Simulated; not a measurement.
# NaO2Rh, r2SCAN with spin-orbit coupling: a self-consistent calculation at fixed positions

Program: an electronic-structure code (development build), plane waves with its own PAW datasets. The cell matches entry 1540092 of the Crystallography Open Database, at 0.994 times its volume per atom.

## Input

Lengths are in Å, energies in eV and positions fractional. Keys for the starting density, mixing and convergence are left out.

```yaml
crystal:
  lattice:
    - [3.090818, 0.0, 0.0]
    - [-1.545409, 2.676729, 0.0]
    - [0.0, -1.784483, 5.165331]
  atoms:
    - { symbol: Na, position: [0.0, 0.0, 0.0] }
    - { symbol: O, position: [0.234, 0.468, 0.702] }
    - { symbol: O, position: [0.766, 0.532, 0.298] }
    - { symbol: Rh, position: [0.5, 0.0, 0.5], spin: 1, spin_axis: [0.0, -0.32654, 0.94518] }
kpoints:
  mp_grid: { grid: [7, 7, 4], shift: [0.0, 0.5, 0.5] }
magnetization:
  noncollinear: true
  spin_orbit: true
scf:
  occupations: { method: cold, width: 0.0105 }
hamiltonian:
  pseudopotentials: { kind: paw_fr }
  xc: r2scan
basis:
  ecutwfc: 500
```

## Result

- Free energy: -9034.2688 eV per cell, -2258.5672 eV per atom (its zero depends on the PAW datasets)
- Energy extrapolated to zero smearing: -9034.2688 eV per cell
- Valence electrons: 38
- k-points at the start of the run: 56
- Spin: spinor wavefunctions, with every site's spin moment under 0.01 μB

Electrons near each atom are the smooth valence density's integral over a sphere (radii in Å: Na 1.40, O 0.95, Rh 1.40). The spheres may overlap, only waves up to 11 Å⁻¹ are summed, and the values aren't ionic charges.

| Atom | Electrons |
|---|---|
| Na 1 | 8.52 |
| O 2 | 5.72 |
| O 3 | 5.72 |
| Rh 4 | 16.60 |

Long-wave Fourier components of the smooth valence density, as its integral over the cell times exp(-iG·r), in electrons:

| h k l | d, Å | Re | Im |
|---|---|---|---|
| 0 0 1 | 5.165 | -9.58 | 0.00 |
| 0 1 -1 | 2.638 | -2.38 | 0.00 |
| 1 0 0 | 2.638 | -2.38 | 0.00 |
| 1 -1 0 | 2.638 | -2.38 | 0.00 |
| 0 0 2 | 2.583 | 8.80 | 0.00 |
| 0 1 0 | 2.530 | 7.53 | 0.00 |
| 1 0 -1 | 2.530 | 7.53 | 0.00 |
| 1 -1 1 | 2.530 | 7.53 | 0.00 |
| 1 0 1 | 2.202 | 19.7 | 0.00 |
| 1 -1 -1 | 2.202 | 19.7 | 0.00 |
| 0 1 -2 | 2.202 | 19.7 | 0.00 |
| 0 1 1 | 2.026 | 1.42 | 0.00 |
| 1 0 -2 | 2.026 | 1.42 | 0.00 |
| 1 -1 2 | 2.026 | 1.42 | 0.00 |

This state isn't known to be the ground state.
